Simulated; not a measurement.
# Nb5Sr2O9, a composed functional: a self-consistent calculation at fixed positions

Program: an electronic-structure code (development build), plane waves with its own PAW datasets. The cell is disordered. It was generated, and needn't be a real material.

## Input

Lengths are in Å, energies in eV and positions fractional. Keys for the starting density, mixing and convergence are left out.

```yaml
crystal:
  lattice:
    - [6.802961, -0.60046, 0.708531]
    - [-0.342405, 5.818321, -1.356561]
    - [0.388609, -0.587679, 5.678044]
  atoms:
    - { symbol: Nb, position: [0.740696, 0.315655, 0.1358] }
    - { symbol: Nb, position: [0.187127, 0.171626, 0.657096] }
    - { symbol: Nb, position: [0.428955, 0.874812, 0.72311] }
    - { symbol: Nb, position: [0.073135, 0.617355, 0.968782] }
    - { symbol: Nb, position: [0.319364, 0.344795, 0.138305] }
    - { symbol: Sr, position: [0.840313, 0.819151, 0.470805] }
    - { symbol: Sr, position: [0.679186, 0.3248, 0.653569] }
    - { symbol: O, position: [0.023416, 0.480252, 0.295301] }
    - { symbol: O, position: [0.073316, 0.046952, 0.012151] }
    - { symbol: O, position: [0.341698, 0.939362, 0.134161] }
    - { symbol: O, position: [0.501522, 0.51488, 0.454482] }
    - { symbol: O, position: [0.10048, 0.443129, 0.526964] }
    - { symbol: O, position: [0.53205, 0.727052, 0.277084] }
    - { symbol: O, position: [0.703801, 0.706728, 0.980986] }
    - { symbol: O, position: [0.10272, 0.808791, 0.693847] }
    - { symbol: O, position: [0.379946, 0.513839, 0.754159] }
kpoints:
  mp_grid: { grid: [3, 3, 4], shift: [0.0, 0.0, 0.5] }
magnetization:
  spin_polarized: false
scf:
  occupations: { method: gaussian, width: 0.046 }
  lower_state_search: "off"
hamiltonian:
  pseudopotentials: { kind: paw }
  xc: { exchange: { rpbe: 0.37, b88: 0.63 }, correlation: lda }
basis:
  ecutwfc: 420
```

## Result

- Free energy: -35418.1223 eV per cell, -2213.6326 eV per atom (its zero depends on the PAW datasets)
- Energy extrapolated to zero smearing: -35418.1183 eV per cell
- Valence electrons: 139
- k-points at the start of the run: 18
- Spin: not polarised

Electrons near each atom are the smooth valence density's integral over a sphere (radii in Å: Nb 1.40, Sr 1.40, O 0.95). The spheres may overlap, only waves up to 11 Å⁻¹ are summed, and the values aren't ionic charges.

| Atom | Electrons |
|---|---|
| Nb 1 | 11.32 |
| Nb 2 | 11.46 |
| Nb 3 | 11.31 |
| Nb 4 | 11.29 |
| Nb 5 | 11.20 |
| Sr 6 | 8.34 |
| Sr 7 | 8.41 |
| O 8 | 5.73 |
| O 9 | 5.56 |
| O 10 | 5.52 |
| O 11 | 5.68 |
| O 12 | 5.67 |
| O 13 | 5.50 |
| O 14 | 5.47 |
| O 15 | 5.70 |
| O 16 | 5.70 |

Long-wave Fourier components of the smooth valence density, as its integral over the cell times exp(-iG·r), in electrons:

| h k l | d, Å | Re | Im |
|---|---|---|---|
| 1 0 0 | 6.711 | -0.58 | -16.7 |
| 0 1 0 | 5.614 | -17.2 | 1.71 |
| 0 0 1 | 5.355 | 4.60 | 5.65 |
| 0 1 -1 | 4.658 | 6.53 | -11.7 |
| 1 -1 0 | 4.572 | 2.10 | -3.43 |
| 1 0 1 | 4.488 | 14.9 | -2.39 |
| 1 -1 1 | 4.273 | -4.37 | -8.25 |
| 1 1 0 | 4.082 | -3.74 | -7.07 |
| 1 0 -1 | 3.937 | -8.61 | -3.39 |
| 1 1 -1 | 3.497 | 0.30 | -5.60 |
| 0 1 1 | 3.388 | -3.40 | 9.53 |
| 2 0 0 | 3.356 | -0.32 | -9.60 |
| 2 -1 1 | 3.045 | -1.19 | 8.03 |
| 1 1 1 | 3.044 | 0.89 | 4.86 |

This state isn't known to be the ground state.
